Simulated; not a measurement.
# Pd3Tm, PBE +U: a self-consistent calculation at fixed positions

Program: an electronic-structure code (development build), plane waves with its own PAW datasets. The cell is a known structure type with other elements put in, at an estimated volume. It was generated, and needn't be a real material.

## Input

Lengths are in Å, energies in eV and positions fractional. Keys for the starting density, mixing and convergence are left out.

```yaml
crystal:
  lattice:
    - [4.1624992, 0.0, 0.0]
    - [0.0, 4.1624992, 0.0]
    - [0.0, 0.0, 4.1624992]
  atoms:
    - { symbol: Pd, position: [0.0, 0.5, 0.5] }
    - { symbol: Pd, position: [0.5, 0.0, 0.5] }
    - { symbol: Pd, position: [0.5, 0.5, 0.0] }
    - { symbol: Tm, position: [0.0, 0.0, 0.0] }
kpoints:
  mp_grid: { grid: [4, 4, 4], shift: [0.0, 0.0, 0.0] }
magnetization:
  spin_polarized: true
scf:
  occupations: { method: fermi_dirac }
hamiltonian:
  pseudopotentials: { kind: paw }
  xc: pbe
  hubbard: { projectors: atomic, sites: [{ species: Tm, l: f, u_eff: 2.05 }] }
basis:
  ecutwfc: 420
```

## Result

- Free energy: -33832.7458 eV per cell, -8458.1865 eV per atom (its zero depends on the PAW datasets)
- Energy extrapolated to zero smearing: -33832.6908 eV per cell
- Valence electrons: 77
- k-points at the start of the run: 36 (the crystal's symmetry wasn't imposed)
- Spin: collinear
- Total spin moment of the cell: about 1.7 μB

Electrons near each atom are the smooth valence density's integral over a sphere (radii in Å: Pd 1.40, Tm 1.40). The spheres may overlap, only waves up to 11 Å⁻¹ are summed, and the values aren't ionic charges. The spin moments are the program's own, from other spheres that don't overlap.

| Atom | Electrons | Spin moment, μB |
|---|---|---|
| Pd 1 | 17.24 | 0.01 |
| Pd 2 | 17.24 | 0.01 |
| Pd 3 | 17.24 | 0.02 |
| Tm 4 | 20.92 | 1.66 |

Eigenvalues of the Hubbard occupation matrices (spin up; spin down):

- Tm 4 4f: 1.00 1.00 1.00 1.00 1.00 1.00 1.00; 0.03 0.34 1.00 1.00 1.00 1.00 1.00

Long-wave Fourier components of the smooth valence density, as its integral over the cell times exp(-iG·r), in electrons:

| h k l | d, Å | Re | Im |
|---|---|---|---|
| 0 0 1 | 4.162 | 4.07 | 0.00 |
| 0 1 0 | 4.162 | 4.07 | 0.00 |
| 1 0 0 | 4.162 | 4.07 | 0.00 |
| 0 1 1 | 2.943 | 4.02 | 0.00 |
| 0 1 -1 | 2.943 | 4.02 | 0.00 |
| 1 0 1 | 2.943 | 4.02 | 0.00 |
| 1 0 -1 | 2.943 | 4.02 | 0.00 |
| 1 1 0 | 2.943 | 4.01 | 0.00 |
| 1 -1 0 | 2.943 | 4.02 | 0.00 |
| 1 1 1 | 2.403 | 41.7 | 0.00 |
| 1 1 -1 | 2.403 | 41.7 | 0.00 |
| 1 -1 1 | 2.403 | 41.8 | 0.00 |
| 1 -1 -1 | 2.403 | 41.8 | 0.00 |
| 0 0 2 | 2.081 | 35.5 | 0.00 |

This state isn't known to be the ground state. An open f shell has many self-consistent states, and a run often ends in a higher one.
